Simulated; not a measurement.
# Li4H4Rh, PBEsol: a self-consistent calculation at fixed positions

Program: an electronic-structure code (development build), plane waves with its own PAW datasets. The cell is strained, with displaced atoms. It was generated, and needn't be a real material.

## Input

Lengths are in Å, energies in eV and positions fractional. Keys for the starting density, mixing and convergence are left out.

```yaml
crystal:
  lattice:
    - [0.013726, -0.012051, 4.035422]
    - [3.101237, -3.107677, 2.037572]
    - [3.071211, 3.091377, -2.01642]
  atoms:
    - { symbol: Li, position: [0.25078, 0.176226, 0.615749] }
    - { symbol: Li, position: [0.431511, 0.354841, 0.183659] }
    - { symbol: Li, position: [0.755289, 0.830755, 0.386981] }
    - { symbol: Li, position: [0.540544, 0.599347, 0.801865] }
    - { symbol: H, position: [0.249067, 0.782319, 0.335698] }
    - { symbol: H, position: [0.079316, 0.656309, 0.786255] }
    - { symbol: H, position: [0.726713, 0.174285, 0.676324] }
    - { symbol: H, position: [0.992245, 0.366504, 0.246772] }
    - { symbol: Rh, position: [0.986544, 0.987693, 0.996889] }
kpoints:
  mp_grid: { grid: [5, 4, 4], shift: [0.0, 0.5, 0.0] }
magnetization:
  spin_polarized: false
scf:
  occupations: { method: gaussian, width: 0.0164 }
  lower_state_search: "off"
hamiltonian:
  pseudopotentials: { kind: paw }
  xc: pbesol
total_charge: 2
basis:
  ecutwfc: 420
```

## Result

- Free energy: -7226.6831 eV per cell, -802.9648 eV per atom (its zero depends on the PAW datasets)
- Energy extrapolated to zero smearing: -7226.6826 eV per cell
- Valence electrons: 31
- k-points at the start of the run: 40
- Spin: not polarised

Electrons near each atom are the smooth valence density's integral over a sphere (radii in Å: Li 1.40, H 0.66, Rh 1.40). The spheres may overlap, only waves up to 11 Å⁻¹ are summed, and the values aren't ionic charges.

| Atom | Electrons |
|---|---|
| Li 1 | 2.79 |
| Li 2 | 2.68 |
| Li 3 | 2.75 |
| Li 4 | 2.71 |
| H 5 | 0.63 |
| H 6 | 0.64 |
| H 7 | 0.69 |
| H 8 | 0.57 |
| Rh 9 | 16.13 |

Long-wave Fourier components of the smooth valence density, as its integral over the cell times exp(-iG·r), in electrons:

| h k l | d, Å | Re | Im |
|---|---|---|---|
| 0 1 0 | 4.381 | 11.8 | 0.69 |
| 0 0 1 | 4.358 | 11.0 | 0.37 |
| 1 1 -1 | 3.389 | 11.5 | 0.82 |
| 1 1 0 | 3.388 | 10.6 | 2.89 |
| 1 0 0 | 3.371 | 9.26 | 0.33 |
| 1 0 -1 | 3.367 | 10.0 | 0.96 |
| 0 1 -1 | 3.093 | 8.19 | 0.56 |
| 0 1 1 | 3.086 | 7.92 | 0.72 |
| 1 2 -1 | 2.293 | 12.3 | 2.49 |
| 1 2 0 | 2.292 | 6.15 | 2.92 |
| 1 1 -2 | 2.280 | 5.73 | 0.17 |
| 1 1 1 | 2.279 | 12.4 | 2.46 |
| 1 -1 0 | 2.276 | 11.9 | 0.06 |
| 1 0 1 | 2.276 | 7.27 | 0.31 |

This state isn't known to be the ground state.
